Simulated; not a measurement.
# Ge3Zn3Li3, PBE: a self-consistent calculation at fixed positions

Program: an electronic-structure code (development build), plane waves with its own PAW datasets. The cell is a slab in vacuum. It was generated, and needn't be a real material.

## Input

Lengths are in Å, energies in eV and positions fractional. Keys for the starting density, mixing and convergence are left out.

```yaml
crystal:
  lattice:
    - [4.343654, 0.0, 0.0]
    - [2.197256, 3.74849, 0.0]
    - [0.0, 0.0, 18.041732]
  atoms:
    - { symbol: Ge, position: [0.06209, 0.956459, 0.046386] }
    - { symbol: Zn, position: [0.963688, 0.011389, 0.19218] }
    - { symbol: Zn, position: [0.007899, 0.958028, 0.404508] }
    - { symbol: Li, position: [0.334457, 0.333304, 0.295818] }
    - { symbol: Zn, position: [0.693664, 0.639681, 0.03207] }
    - { symbol: Li, position: [0.326041, 0.387163, 0.140731] }
    - { symbol: Li, position: [0.307505, 0.34401, 0.489392] }
    - { symbol: Ge, position: [0.697143, 0.646295, 0.217334] }
    - { symbol: Ge, position: [0.678012, 0.671949, 0.365164] }
kpoints:
  mp_grid: { grid: [5, 5, 1], shift: [0.5, 0.5, 0.0] }
magnetization:
  spin_polarized: false
scf:
  occupations: { method: fermi_dirac }
  lower_state_search: "off"
hamiltonian:
  pseudopotentials: { kind: paw }
  xc: pbe
basis:
  ecutwfc: 420
```

## Result

- Free energy: -23456.0846 eV per cell, -2606.2316 eV per atom (its zero depends on the PAW datasets)
- Energy extrapolated to zero smearing: -23456.0255 eV per cell
- Valence electrons: 87
- k-points at the start of the run: 13
- Spin: not polarised

Electrons near each atom are the smooth valence density's integral over a sphere (radii in Å: Ge 1.40, Zn 1.40, Li 1.40). The spheres may overlap, only waves up to 11 Å⁻¹ are summed, and the values aren't ionic charges.

| Atom | Electrons |
|---|---|
| Ge 1 | 12.91 |
| Zn 2 | 11.38 |
| Zn 3 | 11.22 |
| Li 4 | 2.63 |
| Zn 5 | 11.22 |
| Li 6 | 2.81 |
| Li 7 | 2.31 |
| Ge 8 | 12.96 |
| Ge 9 | 12.90 |

Long-wave Fourier components of the smooth valence density, as the integral over the cell of the density times exp(-iG·r), in electrons:

| h k l | d, Å | Re | Im |
|---|---|---|---|
| 0 0 1 | 18.042 | 11.1 | -53.3 |
| 0 0 2 | 9.021 | 3.25 | -1.54 |
| 0 0 3 | 6.014 | 10.2 | -18.4 |
| 0 0 4 | 4.510 | 2.88 | 4.09 |
| 1 1 0 | 3.769 | 9.56 | -18.3 |
| 0 1 0 | 3.748 | 7.50 | 25.3 |
| 1 0 0 | 3.747 | 14.3 | 20.8 |
| 1 1 1 | 3.690 | -5.82 | -10.9 |
| 1 1 -1 | 3.690 | 16.9 | -3.13 |
| 0 1 1 | 3.670 | 18.0 | 1.14 |
| 0 1 -1 | 3.670 | -13.2 | 7.29 |
| 1 0 1 | 3.669 | 20.9 | -4.70 |
| 1 0 -1 | 3.669 | -11.5 | 9.74 |
| 0 0 5 | 3.608 | 33.8 | -12.6 |

This state isn't known to be the ground state.
